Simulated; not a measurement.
# Mg2I6P2, PBE: a self-consistent calculation at fixed positions

Program: an electronic-structure code (development build), plane waves with its own PAW datasets. The cell is a known structure type with other elements put in, at an estimated volume. It was generated, and needn't be a real material.

## Input

Lengths are in Å, energies in eV and positions fractional. Keys for the starting density, mixing and convergence are left out.

```yaml
crystal:
  lattice:
    - [7.219702, 0.0, 0.0]
    - [-3.609851, 6.252449, 0.0]
    - [0.0, -4.168296, 7.588726]
  atoms:
    - { symbol: Mg, position: [0.16788, 0.33576, 0.50364] }
    - { symbol: Mg, position: [0.83212, 0.66424, 0.49636] }
    - { symbol: I, position: [0.41104, 0.15724, 0.24522] }
    - { symbol: I, position: [0.08798, 0.49902, 0.24522] }
    - { symbol: I, position: [0.7462, 0.83418, 0.24522] }
    - { symbol: I, position: [0.58896, 0.84276, 0.75478] }
    - { symbol: I, position: [0.91202, 0.50098, 0.75478] }
    - { symbol: I, position: [0.2538, 0.16582, 0.75478] }
    - { symbol: P, position: [0.44516, 0.89032, 0.33548] }
    - { symbol: P, position: [0.55484, 0.10968, 0.66452] }
kpoints:
  mp_grid: { grid: [3, 4, 3], shift: [0.5, 0.5, 0.0] }
magnetization:
  spin_polarized: false
scf:
  occupations: { method: cold, width: 0.0263 }
  lower_state_search: "off"
hamiltonian:
  pseudopotentials: { kind: paw }
  xc: pbe
basis:
  ecutwfc: 420
```

## Result

- Free energy: -50434.9002 eV per cell, -5043.4900 eV per atom (its zero depends on the PAW datasets)
- Energy extrapolated to zero smearing: -50434.8995 eV per cell
- Valence electrons: 132
- k-points at the start of the run: 18
- Spin: not polarised

Electrons near each atom are the smooth valence density's integral over a sphere (radii in Å: Mg 1.40, I 1.40, P 1.39). The spheres may overlap, only waves up to 11 Å⁻¹ are summed, and the values aren't ionic charges.

| Atom | Electrons |
|---|---|
| Mg 1 | 8.69 |
| Mg 2 | 8.69 |
| I 3 | 15.13 |
| I 4 | 15.13 |
| I 5 | 15.13 |
| I 6 | 15.13 |
| I 7 | 15.13 |
| I 8 | 15.13 |
| P 9 | 4.60 |
| P 10 | 4.60 |

Long-wave Fourier components of the smooth valence density, as its integral over the cell times exp(-iG·r), in electrons:

| h k l | d, Å | Re | Im |
|---|---|---|---|
| 0 0 1 | 7.589 | -19.8 | 0.00 |
| 0 1 -1 | 6.029 | 0.90 | 0.00 |
| 1 0 0 | 6.029 | 0.91 | 0.00 |
| 1 -1 0 | 6.029 | 0.91 | 0.00 |
| 0 1 0 | 5.480 | -1.66 | 0.00 |
| 1 0 -1 | 5.480 | -1.66 | 0.00 |
| 1 -1 1 | 5.480 | -1.66 | 0.00 |
| 0 1 -2 | 4.209 | -7.76 | 0.00 |
| 1 0 1 | 4.209 | -7.75 | 0.00 |
| 1 -1 -1 | 4.209 | -7.76 | 0.00 |
| 0 0 2 | 3.794 | -59.0 | 0.00 |
| 0 1 1 | 3.681 | 9.33 | 0.00 |
| 1 0 -2 | 3.681 | 9.31 | 0.00 |
| 1 -1 2 | 3.681 | 9.31 | 0.00 |

This state isn't known to be the ground state.
